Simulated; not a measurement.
# Li2N2Au6, r2SCAN: a self-consistent calculation at fixed positions

Program: an electronic-structure code (development build), plane waves with its own PAW datasets. The cell is a known structure type with other elements put in, at an estimated volume. It was generated, and needn't be a real material.

## Input

Lengths are in Å, energies in eV and positions fractional. Keys for the starting density, mixing and convergence are left out.

```yaml
crystal:
  lattice:
    - [2.308065, -5.177928, 0.0]
    - [0.0, 3.103373, -4.744178]
    - [6.962124, 0.0, 0.0]
  atoms:
    - { symbol: Li, position: [0.0, 0.0, 0.0] }
    - { symbol: Li, position: [0.0, 0.5, 0.5] }
    - { symbol: "N", position: [0.5, 0.75, 0.75] }
    - { symbol: "N", position: [0.5, 0.25, 0.25] }
    - { symbol: Au, position: [0.986, 0.75, 0.75] }
    - { symbol: Au, position: [0.5, 0.236, 0.75] }
    - { symbol: Au, position: [0.014, 0.264, 0.75] }
    - { symbol: Au, position: [0.014, 0.25, 0.25] }
    - { symbol: Au, position: [0.5, 0.764, 0.25] }
    - { symbol: Au, position: [0.986, 0.736, 0.25] }
kpoints:
  mp_grid: { grid: [4, 4, 3], shift: [0.5, 0.0, 0.5] }
magnetization:
  spin_polarized: false
scf:
  occupations: { method: fermi_dirac, width: 0.0446 }
  lower_state_search: "off"
hamiltonian:
  pseudopotentials: { kind: paw }
  xc: r2scan
basis:
  ecutwfc: 500
```

## Result

- Free energy: -80147.3693 eV per cell, -8014.7369 eV per atom (its zero depends on the PAW datasets)
- Energy extrapolated to zero smearing: -80147.3438 eV per cell
- Valence electrons: 130
- k-points at the start of the run: 16
- Spin: not polarised

Electrons near each atom are the smooth valence density's integral over a sphere (radii in Å: Li 1.40, N 1.02, Au 1.40). The spheres may overlap, only waves up to 11 Å⁻¹ are summed, and the values aren't ionic charges.

| Atom | Electrons |
|---|---|
| Li 1 | 4.62 |
| Li 2 | 4.62 |
| N 3 | 4.18 |
| N 4 | 4.18 |
| Au 5 | 17.80 |
| Au 6 | 17.79 |
| Au 7 | 17.80 |
| Au 8 | 17.80 |
| Au 9 | 17.79 |
| Au 10 | 17.80 |

Long-wave Fourier components of the smooth valence density, as its integral over the cell times exp(-iG·r), in electrons:

| h k l | d, Å | Re | Im |
|---|---|---|---|
| 0 1 1 | 4.333 | 25.7 | 0.00 |
| 1 0 0 | 4.333 | 25.7 | 0.00 |
| 1 -1 1 | 4.333 | 25.7 | 0.00 |
| 1 -1 -1 | 3.360 | -14.4 | 0.00 |
| 0 1 -1 | 3.360 | -14.4 | 0.00 |
| 1 0 2 | 3.360 | -14.4 | 0.00 |
| 0 0 2 | 3.072 | -74.4 | 0.00 |
| 1 -2 0 | 2.834 | -12.5 | 0.00 |
| 2 -1 1 | 2.834 | -12.5 | 0.00 |
| 1 1 1 | 2.834 | -12.5 | 0.00 |
| 1 -2 1 | 2.574 | 7.04 | 0.00 |
| 1 -2 -1 | 2.574 | -7.04 | 0.00 |
| 2 -1 0 | 2.574 | 7.04 | 0.00 |
| 2 -1 2 | 2.574 | -7.04 | 0.00 |

This state isn't known to be the ground state.
